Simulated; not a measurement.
# MnSe, a composed functional: a self-consistent calculation at fixed positions

Program: an electronic-structure code (development build), plane waves with its own PAW datasets. The cell matches entry 1010117 of the Crystallography Open Database, at 0.987 times its volume per atom.

## Input

Lengths are in Å, energies in eV and positions fractional. Keys for the starting density, mixing and convergence are left out.

```yaml
crystal:
  lattice:
    - [0.0, 2.897104, 2.897104]
    - [2.897104, 0.0, 2.897104]
    - [2.897104, 2.897104, 0.0]
  atoms:
    - { symbol: Mn, position: [0.0, 0.0, 0.0] }
    - { symbol: Se, position: [0.25, 0.25, 0.25] }
kpoints:
  mp_grid: { grid: [5, 5, 5], shift: [0.0, 0.0, 0.0] }
magnetization:
  spin_polarized: false
scf:
  occupations: { method: fermi_dirac, width: 0.061 }
  lower_state_search: "off"
hamiltonian:
  pseudopotentials: { kind: paw }
  xc: { exchange: b88, correlation: lda }
basis:
  ecutwfc: 420
```

## Result

- Free energy: -9450.3181 eV per cell, -4725.1590 eV per atom (its zero depends on the PAW datasets)
- Energy extrapolated to zero smearing: -9450.2989 eV per cell
- Valence electrons: 31
- k-points at the start of the run: 10
- Spin: not polarised

Electrons near each atom are the smooth valence density's integral over a sphere (radii in Å: Mn 1.40, Se 1.40). The spheres may overlap, only waves up to 11 Å⁻¹ are summed, and the values aren't ionic charges.

| Atom | Electrons |
|---|---|
| Mn 1 | 14.24 |
| Se 2 | 15.08 |

Long-wave Fourier components of the smooth valence density, as its integral over the cell times exp(-iG·r), in electrons:

| h k l | d, Å | Re | Im |
|---|---|---|---|
| 0 1 0 | 3.345 | 11.0 | -11.7 |
| 1 0 0 | 3.345 | 11.0 | -11.7 |
| 0 0 1 | 3.345 | 11.0 | -11.7 |
| 1 1 1 | 3.345 | 11.0 | 11.7 |
| 0 1 1 | 2.897 | -0.42 | 0.00 |
| 1 0 1 | 2.897 | -0.42 | 0.00 |
| 1 1 0 | 2.897 | -0.42 | 0.00 |
| 1 -1 0 | 2.049 | 15.7 | 0.00 |
| 0 1 -1 | 2.049 | 15.7 | 0.00 |
| 1 0 -1 | 2.049 | 15.7 | 0.00 |
| 1 2 1 | 2.049 | 15.7 | 0.00 |
| 2 1 1 | 2.049 | 15.7 | 0.00 |
| 1 1 2 | 2.049 | 15.7 | 0.00 |
| 1 -1 1 | 1.747 | 6.50 | -6.68 |

This state isn't known to be the ground state.
